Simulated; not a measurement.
# VF3K, a composed functional: a self-consistent calculation at fixed positions

Program: an electronic-structure code (development build), plane waves with its own PAW datasets. The cell is strained, with displaced atoms. It was generated, and needn't be a real material.

## Input

Lengths are in Å, energies in eV and positions fractional. Keys for the starting density, mixing and convergence are left out.

```yaml
crystal:
  lattice:
    - [4.169965, -0.001918, -0.078449]
    - [-0.001918, 4.185516, 0.002152]
    - [-0.078449, 0.002152, 4.021752]
  atoms:
    - { symbol: V, position: [0.505987, 0.511187, 0.513698], spin: 2.0 }
    - { symbol: F, position: [0.498662, 0.495574, 0.960375] }
    - { symbol: F, position: [0.950183, 0.476515, 0.530217] }
    - { symbol: F, position: [0.476718, 0.017835, 0.481362] }
    - { symbol: K, position: [0.957909, 0.993714, 0.014335] }
kpoints:
  mp_grid: { grid: [3, 3, 3], shift: [0, 0, 0] }
magnetization:
  spin_polarized: true
scf:
  occupations: { method: fermi_dirac }
hamiltonian:
  pseudopotentials: { kind: paw }
  xc: { preset: r2scan0, exx: 0.365 }
basis:
  ecutwfc: 500
```

## Result

The hybrid ran on the mesh above. Its free energy and density were then corrected to a 4×4×5 mesh, by adding the change that an r2SCAN run showed between the two meshes.

- Free energy: -6891.9049 eV per cell, -1378.3810 eV per atom (its zero depends on the PAW datasets)
- Valence electrons: 43
- k-points at the start of the run: 14
- Spin: collinear
- Total spin moment of the cell: about 3.0 μB

Electrons near each atom are the smooth valence density's integral over a sphere (radii in Å: V 1.40, F 0.96, K 1.40). The spheres may overlap, only waves up to 11 Å⁻¹ are summed, and the values aren't ionic charges. The spin moments are the program's own, from other spheres that don't overlap.

| Atom | Electrons | Spin moment, μB |
|---|---|---|
| V 1 | 12.81 | 2.03 |
| F 2 | 6.86 | 0.04 |
| F 3 | 6.83 | 0.03 |
| F 4 | 6.80 | 0.02 |
| K 5 | 7.82 | 0.00 |

Long-wave Fourier components of the smooth valence density, as its integral over the cell times exp(-iG·r), in electrons:

| h k l | d, Å | Re | Im |
|---|---|---|---|
| 0 1 0 | 4.186 | -9.87 | -0.86 |
| 1 0 0 | 4.168 | -10.4 | 3.03 |
| 0 0 1 | 4.020 | -9.86 | 2.27 |
| 1 -1 0 | 2.955 | 7.91 | -1.06 |
| 1 1 0 | 2.952 | 8.06 | -1.88 |
| 1 0 -1 | 2.950 | 8.29 | 0.93 |
| 0 1 1 | 2.901 | 7.73 | -3.30 |
| 0 1 -1 | 2.898 | 7.56 | 5.03 |
| 1 0 1 | 2.839 | 7.38 | -0.81 |
| 1 -1 -1 | 2.413 | 10.6 | 1.46 |
| 1 1 -1 | 2.410 | 9.88 | 3.20 |
| 1 1 1 | 2.350 | 10.6 | 5.49 |
| 1 -1 1 | 2.350 | 10.5 | 3.60 |
| 0 2 0 | 2.093 | 21.7 | -0.11 |

This state isn't known to be the ground state. A hybrid can settle in a wrong state on a partly filled d or f shell, so these values are doubtful.
